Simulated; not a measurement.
# PdCoO2, r2SCAN: a self-consistent calculation at fixed positions

Program: an electronic-structure code (development build), plane waves with its own PAW datasets. The cell is strained, with displaced atoms. It was generated, and needn't be a real material.

## Input

Lengths are in Å, energies in eV and positions fractional. Keys for the starting density, mixing and convergence are left out.

```yaml
crystal:
  lattice:
    - [1.335402, 2.449571, -0.059532]
    - [-1.433301, 2.506093, -0.032751]
    - [-0.023471, -1.763503, 6.027895]
  atoms:
    - { symbol: Pd, position: [0.980566, 0.013637, 0.015891] }
    - { symbol: Co, position: [0.507676, 0.445356, 0.501989] }
    - { symbol: O, position: [0.026928, 0.19353, 0.358209] }
    - { symbol: O, position: [0.91772, 0.929589, 0.664561] }
kpoints:
  mp_grid: { grid: [8, 7, 3], shift: [0.5, 0.5, 0.5] }
magnetization:
  spin_polarized: true
scf:
  occupations: { method: fermi_dirac, width: 0.0154 }
hamiltonian:
  pseudopotentials: { kind: paw }
  xc: r2scan
basis:
  ecutwfc: 500
```

## Result

- Free energy: -13251.8264 eV per cell, -3312.9566 eV per atom (its zero depends on the PAW datasets)
- Energy extrapolated to zero smearing: -13251.8259 eV per cell
- Valence electrons: 47
- k-points at the start of the run: 84
- Spin: collinear
- Total spin moment of the cell: about 0.0 μB

Electrons near each atom are the smooth valence density's integral over a sphere (radii in Å: Pd 1.40, Co 1.39, O 0.95). The spheres may overlap, only waves up to 11 Å⁻¹ are summed, and the values aren't ionic charges. The spin moments are the program's own, from other spheres that don't overlap.

| Atom | Electrons | Spin moment, μB |
|---|---|---|
| Pd 1 | 17.27 | 0.01 |
| Co 2 | 18.97 | 0.01 |
| O 3 | 5.92 | 0.00 |
| O 4 | 5.81 | 0.01 |

Long-wave Fourier components of the smooth valence density, as its integral over the cell times exp(-iG·r), in electrons:

| h k l | d, Å | Re | Im |
|---|---|---|---|
| 0 0 1 | 5.993 | -5.94 | -0.93 |
| 0 0 2 | 2.997 | 20.9 | -2.21 |
| 1 1 -1 | 2.465 | 2.92 | -2.65 |
| 0 1 0 | 2.435 | 3.78 | -6.48 |
| 0 1 -1 | 2.372 | 20.9 | 3.41 |
| 1 1 0 | 2.364 | 22.4 | 2.87 |
| 1 0 0 | 2.343 | 4.96 | 2.82 |
| 1 0 -1 | 2.316 | 17.6 | 1.16 |
| 1 1 -2 | 2.204 | 11.3 | 5.76 |
| 0 1 1 | 2.156 | 11.8 | 4.73 |
| 1 0 1 | 2.069 | 12.5 | -0.98 |
| 0 1 -2 | 2.030 | -7.05 | -1.25 |
| 1 0 -2 | 2.014 | -6.16 | 1.38 |
| 1 1 1 | 2.004 | -7.47 | -1.50 |

This state isn't known to be the ground state.
